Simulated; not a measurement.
# O3Cr2Sb, a composed functional: a self-consistent calculation at fixed positions

Program: an electronic-structure code (development build), plane waves with its own PAW datasets. The cell is a known structure type with other elements put in, at an estimated volume. It was generated, and needn't be a real material.

## Input

Lengths are in Å, energies in eV and positions fractional. Keys for the starting density, mixing and convergence are left out.

```yaml
crystal:
  lattice:
    - [3.85313113, 0.0, 0.0]
    - [1.92656506, -5.66649282, 0.0]
    - [0.0, 0.0, -3.42315412]
  atoms:
    - { symbol: O, position: [0.5, 0.0, 0.0], spin: 0.0 }
    - { symbol: Cr, position: [0.3342, 0.3316, 0.0], spin: 3.0 }
    - { symbol: Cr, position: [0.6658, 0.6684, 0.0], spin: -3.0 }
    - { symbol: O, position: [0.1699, 0.6602, 0.0], spin: 0.0 }
    - { symbol: O, position: [0.8301, 0.3398, 0.0], spin: 0.0 }
    - { symbol: Sb, position: [0.0, 0.0, 0.5], spin: 0.0 }
kpoints:
  mp_grid: { grid: [3, 2, 3], shift: [0, 0, 0] }
magnetization:
  spin_polarized: true
scf:
  occupations: { method: fermi_dirac }
hamiltonian:
  pseudopotentials: { kind: paw }
  xc:
    exchange: pbe
    correlation: pbe
    exx: { coeff: 0.377, omega: 0.184 }
basis:
  ecutwfc: 420
```

## Result

The hybrid ran on the mesh above. Its free energy and density were then corrected to a 5×3×5 mesh, by adding the change that a PBE run showed between the two meshes.

- Free energy: -14944.3919 eV per cell, -2490.7320 eV per atom (its zero depends on the PAW datasets)
- Valence electrons: 61
- k-points at the start of the run: 8
- Spin: collinear
- Total spin moment of the cell: about -0.3 μB

Electrons near each atom are the smooth valence density's integral over a sphere (radii in Å: O 0.95, Cr 1.40, Sb 1.40). The spheres may overlap, only waves up to 11 Å⁻¹ are summed, and the values aren't ionic charges. The spin moments are the program's own, from other spheres that don't overlap.

| Atom | Electrons | Spin moment, μB |
|---|---|---|
| O 1 | 5.80 | -0.03 |
| Cr 2 | 14.32 | 2.72 |
| Cr 3 | 14.33 | -2.73 |
| O 4 | 5.87 | -0.04 |
| O 5 | 5.87 | 0.02 |
| Sb 6 | 12.73 | -0.09 |

Long-wave Fourier components of the smooth valence density, as its integral over the cell times exp(-iG·r), in electrons:

| h k l | d, Å | Re | Im |
|---|---|---|---|
| 1 0 0 | 3.648 | -0.70 | 0.01 |
| 1 1 0 | 3.648 | -0.70 | -0.01 |
| 0 0 1 | 3.423 | 25.0 | 0.00 |
| 0 1 1 | 2.930 | -18.0 | 0.02 |
| 0 1 -1 | 2.930 | -18.0 | 0.02 |
| 0 2 0 | 2.833 | -0.52 | -0.01 |
| 1 2 0 | 2.697 | 12.8 | -0.01 |
| 1 -1 0 | 2.697 | 12.8 | 0.00 |
| 1 0 1 | 2.496 | -15.9 | 0.00 |
| 1 0 -1 | 2.496 | -15.9 | 0.00 |
| 1 1 1 | 2.496 | -15.9 | 0.00 |
| 1 1 -1 | 2.496 | -15.9 | 0.00 |
| 0 2 1 | 2.183 | -13.6 | 0.00 |
| 0 2 -1 | 2.183 | -13.6 | 0.00 |

This state isn't known to be the ground state.
